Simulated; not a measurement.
# P4Sm2, r2SCAN: a self-consistent calculation at fixed positions

Program: an electronic-structure code (development build), plane waves with its own PAW datasets. The cell is a known structure type with other elements put in, at an estimated volume. It was generated, and needn't be a real material.

## Input

Lengths are in Å, energies in eV and positions fractional. Keys for the starting density, mixing and convergence are left out.

```yaml
crystal:
  lattice:
    - [0.0, 4.14378, 0.0]
    - [4.14378, 0.0, 0.0]
    - [2.07189, 2.07189, -6.836367]
  atoms:
    - { symbol: P, position: [0.4167, 0.4167, 0.1666] }
    - { symbol: P, position: [0.1667, 0.6667, 0.6666] }
    - { symbol: P, position: [0.3333, 0.8333, 0.3334] }
    - { symbol: P, position: [0.5833, 0.5833, 0.8334] }
    - { symbol: Sm, position: [0.0, 0.0, 0.0] }
    - { symbol: Sm, position: [0.75, 0.25, 0.5] }
kpoints:
  mp_grid: { grid: [5, 5, 3], shift: [0.0, 0.0, 0.5] }
magnetization:
  spin_polarized: false
scf:
  occupations: { method: fermi_dirac }
  lower_state_search: standard
hamiltonian:
  pseudopotentials: { kind: paw }
  xc: r2scan
basis:
  ecutwfc: 500
```

## Result

- Free energy: -19548.1564 eV per cell, -3258.0261 eV per atom (its zero depends on the PAW datasets)
- Energy extrapolated to zero smearing: -19548.0316 eV per cell
- Valence electrons: 52
- k-points at the start of the run: 38 (the crystal's symmetry wasn't imposed)
- Spin: not polarised

Electrons near each atom are the smooth valence density's integral over a sphere (radii in Å: P 1.39, Sm 1.40). The spheres may overlap, only waves up to 11 Å⁻¹ are summed, and the values aren't ionic charges.

| Atom | Electrons |
|---|---|
| P 1 | 4.79 |
| P 2 | 4.79 |
| P 3 | 4.79 |
| P 4 | 4.79 |
| Sm 5 | 13.72 |
| Sm 6 | 13.72 |

Long-wave Fourier components of the smooth valence density, as its integral over the cell times exp(-iG·r), in electrons:

| h k l | d, Å | Re | Im |
|---|---|---|---|
| 0 1 0 | 3.966 | 6.02 | -6.02 |
| 0 1 1 | 3.966 | 6.02 | 6.02 |
| 1 0 0 | 3.966 | 6.01 | 6.01 |
| 1 0 1 | 3.966 | 6.02 | -6.02 |
| 0 0 2 | 3.418 | 14.9 | 0.00 |
| 0 1 2 | 3.066 | 8.85 | -8.85 |
| 0 1 -1 | 3.066 | 8.85 | 8.85 |
| 1 0 2 | 3.066 | 8.85 | 8.85 |
| 1 0 -1 | 3.066 | 8.85 | -8.85 |
| 1 1 1 | 2.930 | 0.00 | -0.03 |
| 1 1 0 | 2.693 | 18.1 | 0.00 |
| 1 1 2 | 2.693 | 18.1 | 0.00 |
| 1 -1 1 | 2.693 | 18.1 | 0.00 |
| 1 -1 -1 | 2.693 | 18.1 | 0.00 |

This state isn't known to be the ground state.
